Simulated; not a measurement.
# Au3Ga3Mg3, PBE: a self-consistent calculation at fixed positions

Program: an electronic-structure code (development build), plane waves with its own PAW datasets. The cell is strained, with displaced atoms. It was generated, and needn't be a real material.

## Input

Lengths are in Å, energies in eV and positions fractional. Keys for the starting density, mixing and convergence are left out.

```yaml
crystal:
  lattice:
    - [7.104182, -0.052644, 0.179874]
    - [-3.597683, 6.4331, -0.286881]
    - [0.082362, -0.104129, 3.53296]
  atoms:
    - { symbol: Au, position: [0.008316, 0.041562, 0.999984] }
    - { symbol: Au, position: [0.325364, 0.685826, 0.471947] }
    - { symbol: Au, position: [0.711089, 0.39417, 0.416189] }
    - { symbol: Ga, position: [0.235556, 0.946946, 0.44112] }
    - { symbol: Ga, position: [0.741575, 0.740995, 0.512632] }
    - { symbol: Ga, position: [0.052878, 0.271852, 0.496701] }
    - { symbol: Mg, position: [0.593963, 0.93508, 0.111211] }
    - { symbol: Mg, position: [0.399767, 0.398059, 0.021356] }
    - { symbol: Mg, position: [0.029033, 0.628812, 0.080263] }
kpoints:
  mp_grid: { grid: [3, 3, 5], shift: [0.0, 0.5, 0.0] }
magnetization:
  spin_polarized: false
scf:
  occupations: { method: fermi_dirac }
  lower_state_search: "off"
hamiltonian:
  pseudopotentials: { kind: paw }
  xc: pbe
basis:
  ecutwfc: 420
```

## Result

- Free energy: -56568.5847 eV per cell, -6285.3983 eV per atom (its zero depends on the PAW datasets)
- Energy extrapolated to zero smearing: -56568.5258 eV per cell
- Valence electrons: 126
- k-points at the start of the run: 23
- Spin: not polarised

Electrons near each atom are the smooth valence density's integral over a sphere (radii in Å: Au 1.40, Ga 1.40, Mg 1.40). The spheres may overlap, only waves up to 11 Å⁻¹ are summed, and the values aren't ionic charges.

| Atom | Electrons |
|---|---|
| Au 1 | 18.21 |
| Au 2 | 18.21 |
| Au 3 | 17.95 |
| Ga 4 | 12.29 |
| Ga 5 | 12.18 |
| Ga 6 | 12.39 |
| Mg 7 | 9.31 |
| Mg 8 | 9.03 |
| Mg 9 | 9.43 |

Long-wave Fourier components of the smooth valence density, as its integral over the cell times exp(-iG·r), in electrons:

| h k l | d, Å | Re | Im |
|---|---|---|---|
| 0 1 0 | 6.398 | 0.05 | 9.42 |
| 1 -1 0 | 6.240 | 6.84 | 3.30 |
| 1 0 0 | 6.174 | 10.7 | -5.20 |
| 1 -2 0 | 3.676 | 14.9 | 18.6 |
| 1 1 0 | 3.636 | 17.2 | -17.4 |
| 2 -1 0 | 3.549 | 20.8 | 7.29 |
| 0 0 1 | 3.525 | -20.1 | -21.7 |
| 0 2 0 | 3.199 | 0.73 | 9.21 |
| 0 1 -1 | 3.168 | 11.2 | -9.62 |
| 1 -1 1 | 3.167 | 8.82 | 13.0 |
| 2 -2 0 | 3.120 | -0.33 | 10.0 |
| 2 0 0 | 3.087 | -5.11 | -7.83 |
| 1 0 1 | 3.078 | 7.93 | 3.01 |
| 1 0 -1 | 3.044 | 5.43 | -3.15 |

This state isn't known to be the ground state.
